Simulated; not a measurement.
# F6Ti2, r2SCAN +U: a self-consistent calculation at fixed positions

Program: an electronic-structure code (development build), plane waves with its own PAW datasets. The cell matches entry 1540115 of the Crystallography Open Database, at 0.982 times its volume per atom.

## Input

Lengths are in Å, energies in eV and positions fractional. Keys for the starting density, mixing and convergence are left out.

```yaml
crystal:
  lattice:
    - [2.7003771, 1.55906052, 4.51971504]
    - [-2.7003771, 1.55906052, 4.51971504]
    - [0.0, -3.11813097, 4.51971504]
  symmetry: { detect: false, time_reversal: true }
  atoms:
    - { symbol: F, position: [0.8103, 0.6897, 0.25] }
    - { symbol: F, position: [0.25, 0.8103, 0.6897] }
    - { symbol: F, position: [0.6897, 0.25, 0.8103] }
    - { symbol: F, position: [0.1897, 0.3103, 0.75] }
    - { symbol: F, position: [0.75, 0.1897, 0.3103] }
    - { symbol: F, position: [0.3103, 0.75, 0.1897] }
    - { symbol: Ti, position: [0.0, 0.0, 0.0], spin: 1.0 }
    - { symbol: Ti, position: [0.5, 0.5, 0.5], spin: 1.0 }
kpoints:
  mp_grid: { grid: [4, 4, 4], shift: [0.5, 0.5, 0.5] }
magnetization:
  spin_polarized: true
scf:
  occupations: { method: cold, width: 0.0158 }
  lower_state_search: standard
hamiltonian:
  pseudopotentials: { kind: paw }
  xc: r2scan
  hubbard:
    projectors: atomic
    sites: [{ species: Ti, l: d, u: 4.93, j: 0.43 }]
basis:
  ecutwfc: 500
```

## Result

- Free energy: -9871.9448 eV per cell, -1233.9931 eV per atom (its zero depends on the PAW datasets)
- Energy extrapolated to zero smearing: -9871.9448 eV per cell
- Valence electrons: 66
- k-points at the start of the run: 32
- Spin: collinear
- Total spin moment of the cell: about 2.0 μB

Electrons near each atom are the smooth valence density's integral over a sphere (radii in Å: F 0.96, Ti 1.40). The spheres may overlap, only waves up to 11 Å⁻¹ are summed, and the values aren't ionic charges. The spin moments are the program's own, from other spheres that don't overlap.

| Atom | Electrons | Spin moment, μB |
|---|---|---|
| F 1 | 6.82 | 0.00 |
| F 2 | 6.82 | 0.00 |
| F 3 | 6.82 | 0.00 |
| F 4 | 6.82 | 0.00 |
| F 5 | 6.82 | 0.00 |
| F 6 | 6.82 | 0.00 |
| Ti 7 | 11.55 | 0.73 |
| Ti 8 | 11.55 | 0.73 |

Long-wave Fourier components of the smooth valence density, as its integral over the cell times exp(-iG·r), in electrons:

| h k l | d, Å | Re | Im |
|---|---|---|---|
| 0 0 1 | 4.421 | -0.03 | 0.00 |
| 1 0 0 | 4.421 | 0.03 | 0.00 |
| 0 1 1 | 3.850 | 27.1 | 0.00 |
| 1 0 1 | 3.850 | 27.0 | 0.00 |
| 1 1 0 | 3.850 | 27.1 | 0.00 |
| 1 1 2 | 2.745 | 4.36 | 0.00 |
| 1 2 1 | 2.745 | 4.31 | 0.00 |
| 2 1 1 | 2.745 | 4.36 | 0.00 |
| 1 0 -1 | 2.700 | 1.35 | 0.00 |
| 0 1 -1 | 2.700 | 1.26 | 0.00 |
| 1 -1 0 | 2.700 | 1.25 | 0.00 |
| 1 2 2 | 2.346 | -0.18 | 0.00 |
| 2 2 1 | 2.346 | 0.19 | 0.00 |
| 0 1 2 | 2.318 | 13.1 | 0.00 |

This state isn't known to be the ground state.
